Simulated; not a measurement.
# SrHfO3, PBE: a self-consistent calculation at fixed positions

Program: an electronic-structure code (development build), plane waves with its own PAW datasets. The cell is a known structure type with other elements put in, at an estimated volume, with no exact symmetry. It was generated, and needn't be a real material.

## Input

Lengths are in Å, energies in eV and positions fractional. Keys for the starting density, mixing and convergence are left out.

```yaml
crystal:
  lattice:
    - [4.03238188, 0.00400156, 0.07161762]
    - [0.00400156, 4.04790278, -0.03918572]
    - [0.07161762, -0.03918572, 4.030826]
  atoms:
    - { symbol: Sr, position: [0.9776, 0.022712, 0.93113] }
    - { symbol: Hf, position: [0.535847, 0.470028, 0.475122] }
    - { symbol: O, position: [0.484202, 0.480482, 0.013756] }
    - { symbol: O, position: [0.031447, 0.499963, 0.500935] }
    - { symbol: O, position: [0.469314, 0.01722, 0.51267] }
kpoints:
  mp_grid: { grid: [5, 5, 5], shift: [0.0, 0.5, 0.5] }
magnetization:
  spin_polarized: false
scf:
  occupations: { method: fermi_dirac, width: 0.1379 }
  lower_state_search: "off"
hamiltonian:
  pseudopotentials: { kind: paw }
  xc: pbe
basis:
  ecutwfc: 420
```

## Result

- Free energy: -20975.8205 eV per cell, -4195.1641 eV per atom (its zero depends on the PAW datasets)
- Energy extrapolated to zero smearing: -20975.8205 eV per cell
- Valence electrons: 54
- k-points at the start of the run: 63
- Spin: not polarised

Electrons near each atom are the smooth valence density's integral over a sphere (radii in Å: Sr 1.40, Hf 1.40, O 0.95). The spheres may overlap, only waves up to 11 Å⁻¹ are summed, and the values aren't ionic charges.

| Atom | Electrons |
|---|---|
| Sr 1 | 8.06 |
| Hf 2 | 25.11 |
| O 3 | 5.83 |
| O 4 | 5.80 |
| O 5 | 5.84 |

Long-wave Fourier components of the smooth valence density, as the integral over the cell of the density times exp(-iG·r), in electrons:

| h k l | d, Å | Re | Im |
|---|---|---|---|
| 0 1 0 | 4.047 | -19.1 | -5.92 |
| 1 0 0 | 4.030 | -18.9 | 2.84 |
| 0 0 1 | 4.028 | -19.7 | -0.54 |
| 1 0 1 | 2.901 | 16.3 | 2.61 |
| 0 1 -1 | 2.883 | 16.3 | -2.65 |
| 1 1 0 | 2.860 | 16.8 | 0.83 |
| 1 -1 0 | 2.852 | 15.4 | -6.13 |
| 0 1 1 | 2.828 | 15.6 | 7.55 |
| 1 0 -1 | 2.800 | 15.1 | -6.25 |
| 1 -1 1 | 2.372 | -0.46 | 5.54 |
| 1 1 1 | 2.345 | -0.31 | -0.60 |
| 1 1 -1 | 2.319 | -0.36 | 2.44 |
| 1 -1 -1 | 2.286 | 1.72 | 8.07 |
| 0 2 0 | 2.024 | 23.0 | 3.94 |

This state isn't known to be the ground state.
